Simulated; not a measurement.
# Sr2TiBrO2, a composed functional: a self-consistent calculation at fixed positions

Program: an electronic-structure code (development build), plane waves with its own PAW datasets. The cell is a known structure type with other elements put in, at an estimated volume. It was generated, and needn't be a real material.

## Input

Lengths are in Å, energies in eV and positions fractional. Keys for the starting density, mixing and convergence are left out.

```yaml
crystal:
  lattice:
    - [2.039695, 3.532853, 0.0]
    - [-2.039695, 3.532853, 0.0]
    - [-2.039695, 1.177614, 9.635645]
  atoms:
    - { symbol: Sr, position: [0.7467, 0.5066, 0.2401], spin: 0.0 }
    - { symbol: Sr, position: [0.2533, 0.4934, 0.7599], spin: 0.0 }
    - { symbol: Ti, position: [0.5, 0.0, 0.5], spin: 1.0 }
    - { symbol: Br, position: [0.0, 0.0, 0.0], spin: 0.0 }
    - { symbol: O, position: [0.436, 0.128, 0.308], spin: 0.0 }
    - { symbol: O, position: [0.564, 0.872, 0.692], spin: 0.0 }
kpoints:
  mp_grid: { grid: [3, 3, 1], shift: [0, 0, 0] }
magnetization:
  spin_polarized: true
scf:
  occupations: { method: gaussian, width: 0.0109 }
  lower_state_search: full
hamiltonian:
  pseudopotentials: { kind: paw }
  xc: { exchange: pbe, correlation: pbe, exx: { coeff: 0.07 } }
basis:
  ecutwfc: 420
```

## Result

The hybrid ran on the mesh above. Its free energy and density were then corrected to a 5×5×2 mesh, by adding the change that a PBE run showed between the two meshes.

- Free energy: -13516.3126 eV per cell, -2252.7188 eV per atom (its zero depends on the PAW datasets)
- Valence electrons: 51
- Spin: collinear
- Total spin moment of the cell: about 1.0 μB

Electrons near each atom are the smooth valence density's integral over a sphere (radii in Å: Sr 1.40, Ti 1.40, Br 1.40, O 0.95). The spheres may overlap, only waves up to 11 Å⁻¹ are summed, and the values aren't ionic charges. The spin moments are the program's own, from other spheres that don't overlap.

| Atom | Electrons | Spin moment, μB |
|---|---|---|
| Sr 1 | 8.09 | 0.01 |
| Sr 2 | 8.09 | 0.01 |
| Ti 3 | 11.35 | 0.63 |
| Br 4 | 6.13 | 0.00 |
| O 5 | 5.73 | -0.01 |
| O 6 | 5.73 | -0.01 |

Long-wave Fourier components of the smooth valence density, as its integral over the cell times exp(-iG·r), in electrons:

| h k l | d, Å | Re | Im |
|---|---|---|---|
| 0 0 1 | 9.636 | -8.00 | 0.00 |
| 0 0 2 | 4.818 | -7.38 | 0.00 |
| 1 1 0 | 3.507 | -13.7 | 0.00 |
| 0 1 1 | 3.507 | -13.7 | 0.00 |
| 1 0 0 | 3.507 | -13.7 | 0.00 |
| 1 0 -1 | 3.432 | 7.55 | 0.00 |
| 0 1 0 | 3.432 | 7.54 | 0.00 |
| 1 1 1 | 3.432 | 7.55 | 0.00 |
| 0 0 3 | 3.212 | 2.13 | 0.00 |
| 1 1 -1 | 3.174 | 20.2 | 0.00 |
| 0 1 2 | 3.174 | 20.2 | 0.00 |
| 1 0 1 | 3.174 | 20.2 | 0.00 |
| 0 1 -1 | 3.015 | -1.26 | 0.00 |
| 1 1 2 | 3.015 | -1.26 | 0.00 |

This state isn't known to be the ground state.
